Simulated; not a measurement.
# Ge2Ag2Ba, PBE0: a self-consistent calculation at fixed positions

Program: an electronic-structure code (development build), plane waves with its own PAW datasets. The cell is strained, with displaced atoms. It was generated, and needn't be a real material.

## Input

Lengths are in Å, energies in eV and positions fractional. Keys for the starting density, mixing and convergence are left out.

```yaml
crystal:
  lattice:
    - [-0.00052, 4.630639, -0.023953]
    - [4.580622, -0.00052, 0.012233]
    - [2.275774, 2.343013, -5.506121]
  atoms:
    - { symbol: Ge, position: [0.369259, 0.368601, 0.25998] }
    - { symbol: Ge, position: [0.637696, 0.61514, 0.755253] }
    - { symbol: Ag, position: [0.75027, 0.275484, 0.505318] }
    - { symbol: Ag, position: [0.245988, 0.729876, 0.514532] }
    - { symbol: Ba, position: [0.010501, 0.011297, 0.984149] }
kpoints:
  mp_grid: { grid: [3, 3, 2], shift: [0, 0, 0] }
magnetization:
  spin_polarized: false
scf:
  occupations: { method: fermi_dirac, width: 0.0189 }
hamiltonian:
  pseudopotentials: { kind: paw }
  xc: pbe0
basis:
  ecutwfc: 420
```

## Result

The hybrid ran on the mesh above. Its free energy and density were then corrected to a 4×4×4 mesh, by adding the change that a PBE run showed between the two meshes.

- Free energy: -29732.8659 eV per cell, -5946.5732 eV per atom (its zero depends on the PAW datasets)
- Valence electrons: 76
- k-points at the start of the run: 10
- Spin: not polarised

Electrons near each atom are the smooth valence density's integral over a sphere (radii in Å: Ge 1.40, Ag 1.40, Ba 1.40). The spheres may overlap, only waves up to 11 Å⁻¹ are summed, and the values aren't ionic charges.

| Atom | Electrons |
|---|---|
| Ge 1 | 12.83 |
| Ge 2 | 12.89 |
| Ag 3 | 18.18 |
| Ag 4 | 18.19 |
| Ba 5 | 7.35 |

Long-wave Fourier components of the smooth valence density, as its integral over the cell times exp(-iG·r), in electrons:

| h k l | d, Å | Re | Im |
|---|---|---|---|
| 0 0 1 | 5.500 | -26.7 | 2.79 |
| 1 0 1 | 4.284 | -10.7 | 1.33 |
| 1 0 0 | 4.252 | -9.21 | -0.03 |
| 0 1 0 | 4.237 | -15.1 | -1.14 |
| 0 1 1 | 4.221 | -6.67 | -0.17 |
| 1 -1 0 | 3.257 | -2.55 | -2.21 |
| 1 1 1 | 3.256 | -2.42 | 1.27 |
| 1 0 2 | 2.889 | 14.9 | -0.98 |
| 0 1 -1 | 2.870 | 20.5 | 0.99 |
| 1 0 -1 | 2.860 | 16.2 | -0.21 |
| 0 1 2 | 2.855 | 14.7 | 0.07 |
| 1 -1 1 | 2.816 | 27.8 | -0.61 |
| 1 1 2 | 2.806 | 27.0 | -2.93 |
| 1 1 0 | 2.798 | 25.7 | -0.55 |

This state isn't known to be the ground state.
